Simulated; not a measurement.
# Zn, PBE: a self-consistent calculation at fixed positions

Program: an electronic-structure code (development build), plane waves with its own PAW datasets. The system is an isolated atom, molecule or cluster in a periodic box.

## Input

Lengths are in Å, energies in eV and positions fractional. Keys for the starting density, mixing and convergence are left out.

```yaml
crystal:
  lattice:
    - [6.287975, 0.0, 0.0]
    - [0.0, 9.237554, 0.0]
    - [0.0, 0.0, 6.499833]
  atoms:
    - { symbol: Zn, position: [0.174929, 0.181634, 0.46461] }
kpoints:
  mp_grid: { grid: [1, 1, 1], shift: [0.0, 0.0, 0.0] }
magnetization:
  spin_polarized: false
scf:
  occupations: { method: fermi_dirac }
  lower_state_search: "off"
hamiltonian:
  pseudopotentials: { kind: paw }
  xc: pbe
basis:
  ecutwfc: 420
```

## Result

- Free energy: -3318.0476 eV per cell, -3318.0476 eV per atom (its zero depends on the PAW datasets)
- Energy extrapolated to zero smearing: -3318.0476 eV per cell
- Valence electrons: 12
- k-points at the start of the run: 1
- Spin: not polarised

Electrons near each atom are the smooth valence density's integral over a sphere (radii in Å: Zn 1.40). The spheres may overlap, only waves up to 11 Å⁻¹ are summed, and the values aren't ionic charges.

| Atom | Electrons |
|---|---|
| Zn 1 | 10.80 |

Long-wave Fourier components of the smooth valence density, as its integral over the cell times exp(-iG·r), in electrons:

| h k l | d, Å | Re | Im |
|---|---|---|---|
| 0 1 0 | 9.238 | 4.76 | -10.4 |
| 0 0 1 | 6.500 | -10.6 | -2.40 |
| 1 0 0 | 6.288 | 4.92 | -9.65 |
| 0 1 1 | 5.316 | -6.35 | 8.32 |
| 0 1 -1 | 5.316 | -2.15 | 10.2 |
| 1 1 0 | 5.198 | -6.46 | -8.16 |
| 1 -1 0 | 5.198 | 10.4 | 0.44 |
| 0 2 0 | 4.619 | -6.59 | -7.64 |
| 1 0 1 | 4.519 | -6.39 | 7.68 |
| 1 0 -1 | 4.519 | -2.47 | 9.69 |
| 1 1 1 | 4.059 | 4.17 | 8.70 |
| 1 1 -1 | 4.059 | 7.51 | 6.06 |
| 1 -1 1 | 4.059 | -9.31 | -2.52 |
| 1 -1 -1 | 4.059 | -9.50 | 1.73 |

This state isn't known to be the ground state.
